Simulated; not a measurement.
# Nb4HgAs2, a composed functional: a self-consistent calculation at fixed positions

Program: an electronic-structure code (development build), plane waves with its own PAW datasets. The cell is a known structure type with other elements put in, at an estimated volume. It was generated, and needn't be a real material.

## Input

Lengths are in Å, energies in eV and positions fractional. Keys for the starting density, mixing and convergence are left out.

```yaml
crystal:
  lattice:
    - [4.90407951, 0.0, 0.0]
    - [-2.45203925, 4.24706168, 0.0]
    - [0.0, -2.83137074, 8.30631321]
  atoms:
    - { symbol: Nb, position: [0.2075, 0.415, 0.6225] }
    - { symbol: Nb, position: [0.7925, 0.585, 0.3775] }
    - { symbol: Hg, position: [0.0, 0.0, 0.0] }
    - { symbol: As, position: [0.0933, 0.1866, 0.2799] }
    - { symbol: As, position: [0.9067, 0.8134, 0.7201] }
    - { symbol: Nb, position: [0.4019, 0.8038, 0.2057] }
    - { symbol: Nb, position: [0.5981, 0.1962, 0.7943] }
kpoints:
  mp_grid: { grid: [4, 5, 2], shift: [0.5, 0.5, 0.0] }
magnetization:
  spin_polarized: false
scf:
  occupations: { method: fermi_dirac }
  lower_state_search: "off"
hamiltonian:
  pseudopotentials: { kind: paw }
  xc: { exchange: { pbe: 0.41, slater: 0.59 }, correlation: pbe }
basis:
  ecutwfc: 420
```

## Result

- Free energy: -40993.5988 eV per cell, -5856.2284 eV per atom (its zero depends on the PAW datasets)
- Energy extrapolated to zero smearing: -40993.4677 eV per cell
- Valence electrons: 102
- k-points at the start of the run: 20
- Spin: not polarised

Electrons near each atom are the smooth valence density's integral over a sphere (radii in Å: Nb 1.40, Hg 1.40, As 1.40). The spheres may overlap, only waves up to 11 Å⁻¹ are summed, and the values aren't ionic charges.

| Atom | Electrons |
|---|---|
| Nb 1 | 10.99 |
| Nb 2 | 10.99 |
| Hg 3 | 18.85 |
| As 4 | 14.29 |
| As 5 | 14.29 |
| Nb 6 | 10.98 |
| Nb 7 | 10.98 |

Long-wave Fourier components of the smooth valence density, as its integral over the cell times exp(-iG·r), in electrons:

| h k l | d, Å | Re | Im |
|---|---|---|---|
| 0 0 1 | 8.306 | 2.93 | 0.00 |
| 0 1 -1 | 4.187 | 25.3 | 0.00 |
| 1 0 0 | 4.187 | 25.3 | 0.00 |
| 1 -1 0 | 4.187 | 25.3 | 0.00 |
| 0 0 2 | 4.153 | -21.4 | 0.00 |
| 0 1 0 | 4.020 | 15.0 | 0.00 |
| 1 0 -1 | 4.020 | 15.0 | 0.00 |
| 1 -1 1 | 4.020 | 15.0 | 0.00 |
| 0 1 -2 | 3.509 | -5.92 | 0.00 |
| 1 0 1 | 3.509 | -5.92 | 0.00 |
| 1 -1 -1 | 3.509 | -5.92 | 0.00 |
| 0 1 1 | 3.232 | 21.1 | 0.00 |
| 1 0 -2 | 3.232 | 21.1 | 0.00 |
| 1 -1 2 | 3.232 | 21.1 | 0.00 |

This state isn't known to be the ground state.
